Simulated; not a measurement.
# O4Cu2H2, a composed functional: a self-consistent calculation at fixed positions

Program: an electronic-structure code (development build), plane waves with its own PAW datasets. The cell is a known structure type with other elements put in, at an estimated volume. It was generated, and needn't be a real material.

## Input

Lengths are in Å, energies in eV and positions fractional. Keys for the starting density, mixing and convergence are left out.

```yaml
crystal:
  lattice:
    - [3.14885435, 0.0, 0.0]
    - [1.57442718, -6.3897208, 0.0]
    - [0.0, 0.0, -3.95651434]
  atoms:
    - { symbol: O, position: [0.074, 0.852, 0.718] }
    - { symbol: O, position: [0.926, 0.148, 0.218] }
    - { symbol: O, position: [0.294, 0.412, 0.736] }
    - { symbol: O, position: [0.706, 0.588, 0.236] }
    - { symbol: Cu, position: [0.678, 0.644, 0.75] }
    - { symbol: Cu, position: [0.322, 0.356, 0.25] }
    - { symbol: H, position: [0.523, 0.954, 0.542] }
    - { symbol: H, position: [0.477, 0.046, 0.042] }
kpoints:
  mp_grid: { grid: [6, 3, 5], shift: [0.0, 0.5, 0.5] }
magnetization:
  spin_polarized: false
scf:
  occupations: { method: fermi_dirac }
  lower_state_search: "off"
hamiltonian:
  pseudopotentials: { kind: paw }
  xc: { exchange: r2scan, correlation: pbe }
basis:
  ecutwfc: 500
```

## Result

- Free energy: -15553.9357 eV per cell, -1944.2420 eV per atom (its zero depends on the PAW datasets)
- Energy extrapolated to zero smearing: -15553.8392 eV per cell
- Valence electrons: 64
- k-points at the start of the run: 30
- Spin: not polarised

Electrons near each atom are the smooth valence density's integral over a sphere (radii in Å: O 0.95, Cu 1.40, H 0.66). The spheres may overlap, only waves up to 11 Å⁻¹ are summed, and the values aren't ionic charges.

| Atom | Electrons |
|---|---|
| O 1 | 5.43 |
| O 2 | 5.43 |
| O 3 | 5.56 |
| O 4 | 5.56 |
| Cu 5 | 18.69 |
| Cu 6 | 18.69 |
| H 7 | 0.35 |
| H 8 | 0.35 |

Long-wave Fourier components of the smooth valence density, as its integral over the cell times exp(-iG·r), in electrons:

| h k l | d, Å | Re | Im |
|---|---|---|---|
| 0 1 0 | 6.390 | -23.0 | 0.00 |
| 0 1 1 | 3.364 | -26.1 | -1.38 |
| 0 1 -1 | 3.364 | 26.1 | -1.38 |
| 0 2 0 | 3.195 | -4.67 | 0.00 |
| 1 0 0 | 3.057 | -7.93 | 0.00 |
| 1 1 0 | 3.057 | -7.93 | 0.00 |
| 1 2 0 | 2.532 | 32.3 | 0.00 |
| 1 -1 0 | 2.532 | 32.3 | 0.00 |
| 0 2 1 | 2.486 | 11.5 | -2.44 |
| 0 2 -1 | 2.486 | -11.5 | -2.44 |
| 1 0 1 | 2.419 | -12.9 | 1.18 |
| 1 0 -1 | 2.419 | 12.9 | 1.18 |
| 1 1 1 | 2.419 | 12.9 | -1.18 |
| 1 1 -1 | 2.419 | -12.9 | -1.18 |

This state isn't known to be the ground state.
